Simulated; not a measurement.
# GaTiRh2, LDA: a self-consistent calculation at fixed positions

Program: an electronic-structure code (development build), plane waves with its own PAW datasets. The cell is a known structure type with other elements put in, then strained and with its atoms displaced. It was generated, and needn't be a real material.

## Input

Lengths are in Å, energies in eV and positions fractional. Keys for the starting density, mixing and convergence are left out.

```yaml
crystal:
  lattice:
    - [0.08706, 3.055688, 2.958811]
    - [3.030388, 0.112069, 2.933802]
    - [3.163062, 3.163353, -0.020605]
  atoms:
    - { symbol: Ga, position: [0.992022, 0.999454, 0.995931] }
    - { symbol: Ti, position: [0.536041, 0.49888, 0.488326], spin: 1, spin_axis: [-0.89473, 0.10892, -0.43311] }
    - { symbol: Rh, position: [0.223049, 0.237179, 0.256307], spin: 1, spin_axis: [0.8735, -0.28052, -0.39788] }
    - { symbol: Rh, position: [0.747658, 0.767392, 0.761681], spin: 1, spin_axis: [0.0201, 0.58251, 0.81258] }
kpoints:
  mp_grid: { grid: [5, 5, 5], shift: [0.0, 0.5, 0.0] }
magnetization:
  noncollinear: true
  spin_orbit: false
scf:
  occupations: { method: fermi_dirac }
hamiltonian:
  pseudopotentials: { kind: paw }
  xc: lda
basis:
  ecutwfc: 420
```

## Result

- Free energy: -18717.7589 eV per cell, -4679.4397 eV per atom (its zero depends on the PAW datasets)
- Energy extrapolated to zero smearing: -18717.7105 eV per cell
- Valence electrons: 59
- k-points at the start of the run: 125
- Spin: spinor wavefunctions, with every site's spin moment under 0.01 μB

Electrons near each atom are the smooth valence density's integral over a sphere (radii in Å: Ga 1.40, Ti 1.40, Rh 1.40). The spheres may overlap, only waves up to 11 Å⁻¹ are summed, and the values aren't ionic charges.

| Atom | Electrons |
|---|---|
| Ga 1 | 12.52 |
| Ti 2 | 11.37 |
| Rh 3 | 16.60 |
| Rh 4 | 16.56 |

Long-wave Fourier components of the smooth valence density, as its integral over the cell times exp(-iG·r), in electrons:

| h k l | d, Å | Re | Im |
|---|---|---|---|
| 0 0 1 | 3.584 | 2.08 | -0.38 |
| 1 1 1 | 3.551 | -2.88 | 1.89 |
| 1 0 0 | 3.423 | 3.72 | 2.48 |
| 0 1 0 | 3.385 | 3.94 | -0.05 |
| 1 0 1 | 3.048 | -5.17 | -1.22 |
| 0 1 1 | 3.047 | -4.99 | 2.42 |
| 1 1 0 | 2.956 | -4.76 | -2.74 |
| 1 1 2 | 2.237 | 28.2 | -0.15 |
| 1 0 -1 | 2.138 | 26.7 | 0.82 |
| 2 1 1 | 2.124 | 25.9 | 0.64 |
| 0 1 -1 | 2.120 | 26.8 | 0.11 |
| 1 2 1 | 2.106 | 26.0 | -0.02 |
| 1 -1 0 | 2.081 | 25.9 | 0.68 |
| 0 1 2 | 1.877 | 0.70 | -0.12 |

This state isn't known to be the ground state.
